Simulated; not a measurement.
# Zn8Sb4N4, PBE: a self-consistent calculation at fixed positions

Program: an electronic-structure code (development build), plane waves with its own PAW datasets. The cell is a known structure type with other elements put in, then strained and with its atoms displaced. It was generated, and needn't be a real material.

## Input

Lengths are in Å, energies in eV and positions fractional. Keys for the starting density, mixing and convergence are left out.

```yaml
crystal:
  lattice:
    - [6.216502, -0.051766, -0.005001]
    - [-0.062368, 7.418069, 0.06746]
    - [-0.004841, 0.054195, 6.04807]
  atoms:
    - { symbol: Zn, position: [0.362217, 0.32276, 0.680548] }
    - { symbol: Zn, position: [0.634066, 0.683395, 0.192552] }
    - { symbol: Zn, position: [0.108416, 0.824824, 0.176048] }
    - { symbol: Zn, position: [0.885794, 0.165569, 0.664068] }
    - { symbol: Zn, position: [0.031364, 0.437898, 0.317207] }
    - { symbol: Zn, position: [0.968256, 0.552614, 0.834951] }
    - { symbol: Zn, position: [0.453587, 0.941214, 0.820821] }
    - { symbol: Zn, position: [0.525295, 0.045923, 0.313925] }
    - { symbol: Sb, position: [0.584995, 0.638311, 0.626023] }
    - { symbol: Sb, position: [0.409448, 0.382704, 0.145791] }
    - { symbol: Sb, position: [0.932168, 0.135215, 0.128041] }
    - { symbol: Sb, position: [0.101205, 0.879165, 0.618406] }
    - { symbol: "N", position: [0.062418, 0.365486, 0.608896] }
    - { symbol: "N", position: [0.923615, 0.618556, 0.115888] }
    - { symbol: "N", position: [0.435644, 0.869927, 0.12002] }
    - { symbol: "N", position: [0.581876, 0.119439, 0.602582] }
kpoints:
  mp_grid: { grid: [3, 3, 3], shift: [0.0, 0.0, 0.0] }
magnetization:
  spin_polarized: false
scf:
  occupations: { method: fermi_dirac }
  lower_state_search: "off"
hamiltonian:
  pseudopotentials: { kind: paw }
  xc: pbe
basis:
  ecutwfc: 420
```

## Result

- Free energy: -54021.2002 eV per cell, -3376.3250 eV per atom (its zero depends on the PAW datasets)
- Energy extrapolated to zero smearing: -54021.0866 eV per cell
- Valence electrons: 176
- k-points at the start of the run: 14
- Spin: not polarised

Electrons near each atom are the smooth valence density's integral over a sphere (radii in Å: Zn 1.40, Sb 1.40, N 1.02). The spheres may overlap, only waves up to 11 Å⁻¹ are summed, and the values aren't ionic charges.

| Atom | Electrons |
|---|---|
| Zn 1 | 11.48 |
| Zn 2 | 11.83 |
| Zn 3 | 11.61 |
| Zn 4 | 11.87 |
| Zn 5 | 12.00 |
| Zn 6 | 11.77 |
| Zn 7 | 11.82 |
| Zn 8 | 11.94 |
| Sb 9 | 13.10 |
| Sb 10 | 13.08 |
| Sb 11 | 13.11 |
| Sb 12 | 13.16 |
| N 13 | 4.94 |
| N 14 | 4.98 |
| N 15 | 4.93 |
| N 16 | 4.83 |

Long-wave Fourier components of the smooth valence density, as its integral over the cell times exp(-iG·r), in electrons:

| h k l | d, Å | Re | Im |
|---|---|---|---|
| 0 1 0 | 7.416 | 1.55 | 1.02 |
| 1 0 0 | 6.216 | 2.75 | -3.13 |
| 0 0 1 | 6.047 | -2.18 | -3.59 |
| 1 -1 0 | 4.804 | -4.74 | 2.95 |
| 0 1 1 | 4.729 | 1.37 | 9.68 |
| 1 1 0 | 4.725 | -9.86 | -5.82 |
| 0 1 -1 | 4.646 | -5.95 | 5.98 |
| 1 0 -1 | 4.337 | 0.01 | 0.27 |
| 1 0 1 | 4.332 | 4.07 | -0.54 |
| 1 -1 -1 | 3.785 | -4.27 | -1.98 |
| 1 1 1 | 3.742 | 2.62 | 1.11 |
| 1 -1 1 | 3.738 | 1.38 | -4.81 |
| 0 2 0 | 3.708 | 5.04 | 2.06 |
| 1 1 -1 | 3.705 | -6.68 | -1.77 |

This state isn't known to be the ground state.
